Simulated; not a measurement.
# Cs4Si2Sn4, PBE: a self-consistent calculation at fixed positions

Program: an electronic-structure code (development build), plane waves with its own PAW datasets. The cell is a known structure type with other elements put in, then strained and with its atoms displaced. It was generated, and needn't be a real material.

## Input

Lengths are in Å, energies in eV and positions fractional. Keys for the starting density, mixing and convergence are left out.

```yaml
crystal:
  lattice:
    - [-0.01987, -0.038792, 6.389102]
    - [7.358597, -3.870748, 3.195258]
    - [7.35005, 3.81695, -3.240562]
  atoms:
    - { symbol: Cs, position: [0.329072, 0.015186, 0.687783] }
    - { symbol: Cs, position: [0.655786, 0.992194, 0.310795] }
    - { symbol: Cs, position: [0.16638, 0.686338, 0.018654] }
    - { symbol: Cs, position: [0.834849, 0.316087, 0.985491] }
    - { symbol: Si, position: [0.253638, 0.506773, 0.501253] }
    - { symbol: Si, position: [0.751301, 0.502303, 0.501986] }
    - { symbol: Sn, position: [0.344738, 0.732365, 0.436198] }
    - { symbol: Sn, position: [0.650644, 0.261937, 0.564222] }
    - { symbol: Sn, position: [0.149258, 0.432141, 0.7462] }
    - { symbol: Sn, position: [0.850719, 0.558038, 0.26482] }
kpoints:
  mp_grid: { grid: [4, 3, 3], shift: [0.5, 0.5, 0.0] }
magnetization:
  spin_polarized: false
scf:
  occupations: { method: fermi_dirac }
  lower_state_search: "off"
hamiltonian:
  pseudopotentials: { kind: paw }
  xc: pbe
basis:
  ecutwfc: 420
```

## Result

- Free energy: -48048.0641 eV per cell, -4804.8064 eV per atom (its zero depends on the PAW datasets)
- Energy extrapolated to zero smearing: -48047.9847 eV per cell
- Valence electrons: 100
- k-points at the start of the run: 18
- Spin: not polarised

Electrons near each atom are the smooth valence density's integral over a sphere (radii in Å: Cs 1.40, Si 1.40, Sn 1.40). The spheres may overlap, only waves up to 11 Å⁻¹ are summed, and the values aren't ionic charges.

| Atom | Electrons |
|---|---|
| Cs 1 | 6.71 |
| Cs 2 | 6.70 |
| Cs 3 | 6.71 |
| Cs 4 | 6.71 |
| Si 5 | 4.03 |
| Si 6 | 4.03 |
| Sn 7 | 12.66 |
| Sn 8 | 12.54 |
| Sn 9 | 12.54 |
| Sn 10 | 12.54 |

Long-wave Fourier components of the smooth valence density, as its integral over the cell times exp(-iG·r), in electrons:

| h k l | d, Å | Re | Im |
|---|---|---|---|
| 0 1 1 | 7.354 | 20.9 | 0.07 |
| 0 1 0 | 6.806 | -23.2 | -0.85 |
| 0 0 1 | 6.765 | -22.0 | -0.06 |
| 1 0 -1 | 5.873 | 0.22 | -0.64 |
| 1 1 0 | 5.846 | 0.62 | -0.24 |
| 1 1 -1 | 4.933 | -1.42 | 0.27 |
| 1 0 0 | 4.874 | 0.23 | -0.49 |
| 0 2 1 | 4.141 | -12.1 | 0.75 |
| 0 1 2 | 4.114 | -11.5 | -0.55 |
| 1 0 -2 | 4.097 | -14.8 | -0.54 |
| 1 2 0 | 4.097 | 13.2 | 1.84 |
| 1 -1 -1 | 4.081 | 14.0 | -0.52 |
| 1 1 1 | 4.045 | -14.4 | -0.46 |
| 1 -1 -2 | 3.901 | 1.09 | 0.38 |

This state isn't known to be the ground state.
